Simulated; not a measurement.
# Al15As16, r2SCAN: a self-consistent calculation at fixed positions

Program: an electronic-structure code (development build), plane waves with its own PAW datasets. The cell is a crystal's, with a point defect. It was generated, and needn't be a real material.

## Input

Lengths are in Å, energies in eV and positions fractional. Keys for the starting density, mixing and convergence are left out.

```yaml
crystal:
  lattice:
    - [-5.72189515, 5.72189515, 5.72189515]
    - [5.72189515, -5.72189515, 5.72189515]
    - [5.72189515, 5.72189515, -5.72189515]
  atoms:
    - { symbol: Al, position: [0.0, 0.25, 0.75] }
    - { symbol: Al, position: [0.0, 0.5, 0.5] }
    - { symbol: Al, position: [0.0, 0.75, 0.25] }
    - { symbol: Al, position: [0.25, 0.0, 0.75] }
    - { symbol: Al, position: [0.25, 0.25, 0.5] }
    - { symbol: Al, position: [0.25, 0.5, 0.25] }
    - { symbol: Al, position: [0.25, 0.75, 0.0] }
    - { symbol: Al, position: [0.5, 0.0, 0.5] }
    - { symbol: Al, position: [0.5, 0.25, 0.25] }
    - { symbol: Al, position: [0.5, 0.5, 0.0] }
    - { symbol: Al, position: [0.5, 0.75, 0.75] }
    - { symbol: Al, position: [0.75, 0.0, 0.25] }
    - { symbol: Al, position: [0.75, 0.25, 0.0] }
    - { symbol: Al, position: [0.75, 0.5, 0.75] }
    - { symbol: Al, position: [0.75, 0.75, 0.5] }
    - { symbol: As, position: [0.25, 0.25, 0.25] }
    - { symbol: As, position: [0.25, 0.5, 0.0] }
    - { symbol: As, position: [0.25, 0.75, 0.75] }
    - { symbol: As, position: [0.25, 0.0, 0.5] }
    - { symbol: As, position: [0.5, 0.25, 0.0] }
    - { symbol: As, position: [0.5, 0.5, 0.75] }
    - { symbol: As, position: [0.5, 0.75, 0.5] }
    - { symbol: As, position: [0.5, 0.0, 0.25] }
    - { symbol: As, position: [0.75, 0.25, 0.75] }
    - { symbol: As, position: [0.75, 0.5, 0.5] }
    - { symbol: As, position: [0.75, 0.75, 0.25] }
    - { symbol: As, position: [0.75, 0.0, 0.0] }
    - { symbol: As, position: [0.0, 0.25, 0.5] }
    - { symbol: As, position: [0.0, 0.5, 0.25] }
    - { symbol: As, position: [0.0, 0.75, 0.0] }
    - { symbol: As, position: [0.0, 0.0, 0.75] }
kpoints:
  mp_grid: { grid: [3, 3, 3], shift: [0.5, 0.5, 0.5] }
magnetization:
  spin_polarized: true
  initial_magnetization: 1.0
scf:
  occupations: { method: fermi_dirac, width: 0.0892 }
hamiltonian:
  pseudopotentials: { kind: paw }
  xc: r2scan
basis:
  ecutwfc: 500
total_charge: -2
```

## Result

- Free energy: -85942.9252 eV per cell, -2772.3524 eV per atom (its zero depends on the PAW datasets)
- Energy extrapolated to zero smearing: -85942.8304 eV per cell
- Valence electrons: 287
- k-points at the start of the run: 4
- Spin: collinear, with every site's spin moment under 0.01 μB

Electrons near each atom are the smooth valence density's integral over a sphere (radii in Å: Al 1.40, As 1.40). The spheres may overlap, only waves up to 11 Å⁻¹ are summed, and the values aren't ionic charges.

| Atom | Electrons |
|---|---|
| Al 1 | 2.14 |
| Al 2 | 2.15 |
| Al 3 | 2.14 |
| Al 4 | 2.14 |
| Al 5 | 2.14 |
| Al 6 | 2.14 |
| Al 7 | 2.14 |
| Al 8 | 2.15 |
| Al 9 | 2.14 |
| Al 10 | 2.15 |
| Al 11 | 2.14 |
| Al 12 | 2.14 |
| Al 13 | 2.14 |
| Al 14 | 2.14 |
| Al 15 | 2.14 |
| As 16 | 14.20 |
| As 17 | 14.37 |
| As 18 | 14.37 |
| As 19 | 14.37 |
| As 20 | 14.37 |
| As 21 | 14.37 |
| As 22 | 14.37 |
| As 23 | 14.37 |
| As 24 | 14.37 |
| As 25 | 14.37 |
| As 26 | 14.37 |
| As 27 | 14.20 |
| As 28 | 14.37 |
| As 29 | 14.37 |
| As 30 | 14.20 |
| As 31 | 14.20 |

Long-wave Fourier components of the smooth valence density, as its integral over the cell times exp(-iG·r), in electrons:

| h k l | d, Å | Re | Im |
|---|---|---|---|
| 0 0 1 | 8.092 | -2.17 | 0.00 |
| 0 1 0 | 8.092 | -2.17 | 0.00 |
| 0 1 -1 | 8.092 | -2.17 | 0.00 |
| 1 0 0 | 8.092 | -2.17 | 0.00 |
| 1 0 -1 | 8.092 | -2.17 | 0.00 |
| 1 -1 0 | 8.092 | -2.17 | 0.00 |
| 1 1 -1 | 5.722 | -1.82 | 0.00 |
| 1 -1 1 | 5.722 | -1.82 | 0.00 |
| 1 -1 -1 | 5.722 | -1.82 | 0.00 |
| 2 -1 -1 | 4.672 | -1.36 | -0.16 |
| 0 1 1 | 4.672 | -1.36 | 0.16 |
| 0 1 -2 | 4.672 | -1.36 | 0.16 |
| 0 2 -1 | 4.672 | -1.36 | -0.16 |
| 1 0 1 | 4.672 | -1.36 | 0.16 |

This state isn't known to be the ground state.
